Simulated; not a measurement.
# Li13Zn13, a composed functional: a self-consistent calculation at fixed positions

Program: an electronic-structure code (development build), plane waves with its own PAW datasets. The cell is a slab in vacuum. It was generated, and needn't be a real material.

## Input

Lengths are in Å, energies in eV and positions fractional. Keys for the starting density, mixing and convergence are left out.

```yaml
crystal:
  lattice:
    - [4.180067, 0.0, 0.0]
    - [-0.048901, -2.974506, 0.0]
    - [0.0, 0.0, 38.096301]
  atoms:
    - { symbol: Li, position: [0.298009, 0.035296, 0.026077] }
    - { symbol: Li, position: [0.713218, 0.919206, 0.081016] }
    - { symbol: Li, position: [0.346023, 0.965382, 0.141863] }
    - { symbol: Li, position: [0.757213, 0.069049, 0.192479] }
    - { symbol: Li, position: [0.279361, 0.139916, 0.246289] }
    - { symbol: Li, position: [0.757401, 0.022728, 0.298609] }
    - { symbol: Li, position: [0.310706, 0.129624, 0.355219] }
    - { symbol: Li, position: [0.824957, 0.050761, 0.408719] }
    - { symbol: Li, position: [0.283582, 0.060074, 0.4689] }
    - { symbol: Li, position: [0.770112, 0.087198, 0.517311] }
    - { symbol: Li, position: [0.339886, 0.00029, 0.577264] }
    - { symbol: Li, position: [0.829421, 0.024961, 0.636183] }
    - { symbol: Li, position: [0.343535, 0.928106, 0.67987] }
    - { symbol: Zn, position: [0.78215, 0.515053, 0.028347] }
    - { symbol: Zn, position: [0.217873, 0.547171, 0.081852] }
    - { symbol: Zn, position: [0.749607, 0.588173, 0.145382] }
    - { symbol: Zn, position: [0.231176, 0.482502, 0.195797] }
    - { symbol: Zn, position: [0.772319, 0.469161, 0.249685] }
    - { symbol: Zn, position: [0.252392, 0.487015, 0.300257] }
    - { symbol: Zn, position: [0.713442, 0.520481, 0.35944] }
    - { symbol: Zn, position: [0.313263, 0.43019, 0.41035] }
    - { symbol: Zn, position: [0.792647, 0.497462, 0.466776] }
    - { symbol: Zn, position: [0.211555, 0.587948, 0.522519] }
    - { symbol: Zn, position: [0.752773, 0.413117, 0.567994] }
    - { symbol: Zn, position: [0.230359, 0.451825, 0.628608] }
    - { symbol: Zn, position: [0.801555, 0.486377, 0.682894] }
kpoints:
  mp_grid: { grid: [4, 6, 1], shift: [0.5, 0.5, 0.0] }
magnetization:
  spin_polarized: false
scf:
  occupations: { method: cold, width: 0.0114 }
  lower_state_search: "off"
hamiltonian:
  pseudopotentials: { kind: paw }
  xc: { exchange: { slater: 0.88, rpbe: 0.12 }, correlation: lyp }
basis:
  ecutwfc: 420
```

## Result

- Free energy: -44543.0789 eV per cell, -1713.1953 eV per atom (its zero depends on the PAW datasets)
- Energy extrapolated to zero smearing: -44543.0790 eV per cell
- Valence electrons: 195
- k-points at the start of the run: 12
- Spin: not polarised

Electrons near each atom are the smooth valence density's integral over a sphere (radii in Å: Li 1.40, Zn 1.40). The spheres may overlap, only waves up to 11 Å⁻¹ are summed, and the values aren't ionic charges.

| Atom | Electrons |
|---|---|
| Li 1 | 2.94 |
| Li 2 | 3.09 |
| Li 3 | 3.33 |
| Li 4 | 3.34 |
| Li 5 | 3.37 |
| Li 6 | 3.22 |
| Li 7 | 3.43 |
| Li 8 | 3.19 |
| Li 9 | 3.14 |
| Li 10 | 3.42 |
| Li 11 | 3.29 |
| Li 12 | 3.38 |
| Li 13 | 3.04 |
| Zn 14 | 11.18 |
| Zn 15 | 11.24 |
| Zn 16 | 11.30 |
| Zn 17 | 11.33 |
| Zn 18 | 11.34 |
| Zn 19 | 11.28 |
| Zn 20 | 11.35 |
| Zn 21 | 11.31 |
| Zn 22 | 11.27 |
| Zn 23 | 11.32 |
| Zn 24 | 11.31 |
| Zn 25 | 11.34 |
| Zn 26 | 11.22 |

Long-wave Fourier components of the smooth valence density, as its integral over the cell times exp(-iG·r), in electrons:

| h k l | d, Å | Re | Im |
|---|---|---|---|
| 0 0 1 | 38.096 | -44.0 | -54.8 |
| 0 0 2 | 19.048 | 9.59 | -40.4 |
| 0 0 3 | 12.699 | 9.71 | -1.90 |
| 0 0 4 | 9.524 | -5.72 | -3.88 |
| 0 0 5 | 7.619 | -1.51 | -17.9 |
| 0 0 6 | 6.349 | 9.91 | -14.3 |
| 0 0 7 | 5.442 | -2.45 | 2.88 |
| 0 0 8 | 4.762 | -8.13 | -18.5 |
| 0 0 9 | 4.233 | -1.17 | -8.27 |
| 1 0 0 | 4.179 | 5.64 | 8.48 |
| 1 0 1 | 4.155 | -2.16 | 6.78 |
| 1 0 -1 | 4.155 | 2.91 | -2.59 |
| 1 0 2 | 4.082 | 3.31 | -8.01 |
| 1 0 -2 | 4.082 | 1.07 | 10.6 |

This state isn't known to be the ground state.
